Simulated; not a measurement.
# PdCoO2, a composed functional: a self-consistent calculation at fixed positions

Program: an electronic-structure code (development build), plane waves with its own PAW datasets. The cell is strained, with displaced atoms. It was generated, and needn't be a real material.

## Input

Lengths are in Å, energies in eV and positions fractional. Keys for the starting density, mixing and convergence are left out.

```yaml
crystal:
  lattice:
    - [1.30931, 2.378593, 0.017569]
    - [-1.445886, 2.457445, -0.021083]
    - [0.126498, -1.616262, 6.021272]
  atoms:
    - { symbol: Pd, position: [0.008362, 0.006851, 0.99146], spin: 1.0 }
    - { symbol: Co, position: [0.507376, 0.484948, 0.501615], spin: -3.0 }
    - { symbol: O, position: [0.097535, 0.145432, 0.332603] }
    - { symbol: O, position: [0.859169, 0.881813, 0.664065] }
kpoints:
  mp_grid: { grid: [8, 7, 3], shift: [0, 0, 0] }
magnetization:
  spin_polarized: true
scf:
  occupations: { method: fermi_dirac }
hamiltonian:
  pseudopotentials: { kind: paw }
  xc:
    exchange: hjs_pbesol
    correlation: pbesol
    exx: { coeff: 0.342, omega: 0.19 }
basis:
  ecutwfc: 420
```

## Result

- Free energy: -13164.0777 eV per cell, -3291.0194 eV per atom (its zero depends on the PAW datasets)
- Energy extrapolated to zero smearing: -13164.0727 eV per cell
- Valence electrons: 47
- k-points at the start of the run: 85
- Spin: collinear
- Total spin moment of the cell: about -0.2 μB

Electrons near each atom are the smooth valence density's integral over a sphere (radii in Å: Pd 1.40, Co 1.39, O 0.95). The spheres may overlap, only waves up to 11 Å⁻¹ are summed, and the values aren't ionic charges. The spin moments are the program's own, from other spheres that don't overlap.

| Atom | Electrons | Spin moment, μB |
|---|---|---|
| Pd 1 | 17.46 | -0.12 |
| Co 2 | 18.29 | 0.00 |
| O 3 | 5.81 | 0.00 |
| O 4 | 5.84 | 0.00 |

Long-wave Fourier components of the smooth valence density, as its integral over the cell times exp(-iG·r), in electrons:

| h k l | d, Å | Re | Im |
|---|---|---|---|
| 0 0 1 | 6.018 | -5.17 | 0.94 |
| 0 0 2 | 3.009 | 19.7 | 0.92 |
| 0 1 0 | 2.421 | 3.50 | -1.88 |
| 1 1 -1 | 2.394 | 4.70 | -1.76 |
| 0 1 -1 | 2.380 | 22.2 | 0.03 |
| 1 1 0 | 2.333 | 19.7 | -0.34 |
| 1 0 0 | 2.322 | 3.48 | 0.74 |
| 1 0 -1 | 2.247 | 20.5 | -1.09 |
| 0 1 1 | 2.132 | 11.7 | 1.43 |
| 1 1 -2 | 2.130 | 12.2 | -1.10 |
| 1 0 1 | 2.093 | 11.7 | -1.45 |
| 0 1 -2 | 2.052 | -8.10 | -1.65 |
| 1 1 1 | 2.007 | -7.27 | -0.99 |
| 0 0 3 | 2.006 | 4.06 | 1.73 |

This state isn't known to be the ground state.
